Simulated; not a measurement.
# KSbO6Ir2, a composed functional: a self-consistent calculation at fixed positions

Program: an electronic-structure code (development build), plane waves with its own PAW datasets. The cell is a known structure type with other elements put in, at an estimated volume. It was generated, and needn't be a real material.

## Input

Lengths are in Å, energies in eV and positions fractional. Keys for the starting density, mixing and convergence are left out.

```yaml
crystal:
  lattice:
    - [0.0, 3.93312585, 3.93312585]
    - [3.93312585, 0.0, 3.93312585]
    - [3.93312585, 3.93312585, 0.0]
  atoms:
    - { symbol: K, position: [0.5, 0.5, 0.5] }
    - { symbol: Sb, position: [0.0, 0.0, 0.0] }
    - { symbol: O, position: [0.765, 0.235, 0.235] }
    - { symbol: O, position: [0.235, 0.765, 0.235] }
    - { symbol: O, position: [0.235, 0.765, 0.765] }
    - { symbol: O, position: [0.765, 0.235, 0.765] }
    - { symbol: O, position: [0.235, 0.235, 0.765] }
    - { symbol: O, position: [0.765, 0.765, 0.235] }
    - { symbol: Ir, position: [0.25, 0.25, 0.25] }
    - { symbol: Ir, position: [0.75, 0.75, 0.75] }
kpoints:
  mp_grid: { grid: [4, 4, 4], shift: [0.0, 0.0, 0.0] }
magnetization:
  spin_polarized: false
scf:
  occupations: { method: fermi_dirac }
  lower_state_search: "off"
hamiltonian:
  pseudopotentials: { kind: paw }
  xc: { exchange: slater, correlation: lyp }
basis:
  ecutwfc: 420
```

## Result

- Free energy: -34135.3948 eV per cell, -3413.5395 eV per atom (its zero depends on the PAW datasets)
- Energy extrapolated to zero smearing: -34135.1409 eV per cell
- Valence electrons: 94
- k-points at the start of the run: 8
- Spin: not polarised

Electrons near each atom are the smooth valence density's integral over a sphere (radii in Å: K 1.40, Sb 1.40, O 0.95, Ir 1.40). The spheres may overlap, only waves up to 11 Å⁻¹ are summed, and the values aren't ionic charges.

| Atom | Electrons |
|---|---|
| K 1 | 8.95 |
| Sb 2 | 15.51 |
| O 3 | 5.60 |
| O 4 | 5.60 |
| O 5 | 5.60 |
| O 6 | 5.60 |
| O 7 | 5.60 |
| O 8 | 5.60 |
| Ir 9 | 15.08 |
| Ir 10 | 15.08 |

Long-wave Fourier components of the smooth valence density, as its integral over the cell times exp(-iG·r), in electrons:

| h k l | d, Å | Re | Im |
|---|---|---|---|
| 0 1 0 | 4.542 | 7.40 | 0.00 |
| 1 0 0 | 4.542 | 7.40 | 0.00 |
| 0 0 1 | 4.542 | 7.40 | 0.00 |
| 1 1 1 | 4.542 | 7.40 | 0.00 |
| 0 1 1 | 3.933 | 3.01 | 0.00 |
| 1 0 1 | 3.933 | 3.01 | 0.00 |
| 1 1 0 | 3.933 | 3.01 | 0.00 |
| 1 -1 0 | 2.781 | 23.1 | 0.00 |
| 0 1 -1 | 2.781 | 23.1 | 0.00 |
| 1 0 -1 | 2.781 | 23.1 | 0.00 |
| 1 2 1 | 2.781 | 23.1 | 0.00 |
| 2 1 1 | 2.781 | 23.1 | 0.00 |
| 1 1 2 | 2.781 | 23.1 | 0.00 |
| 0 2 1 | 2.372 | 2.60 | 0.00 |

This state isn't known to be the ground state.
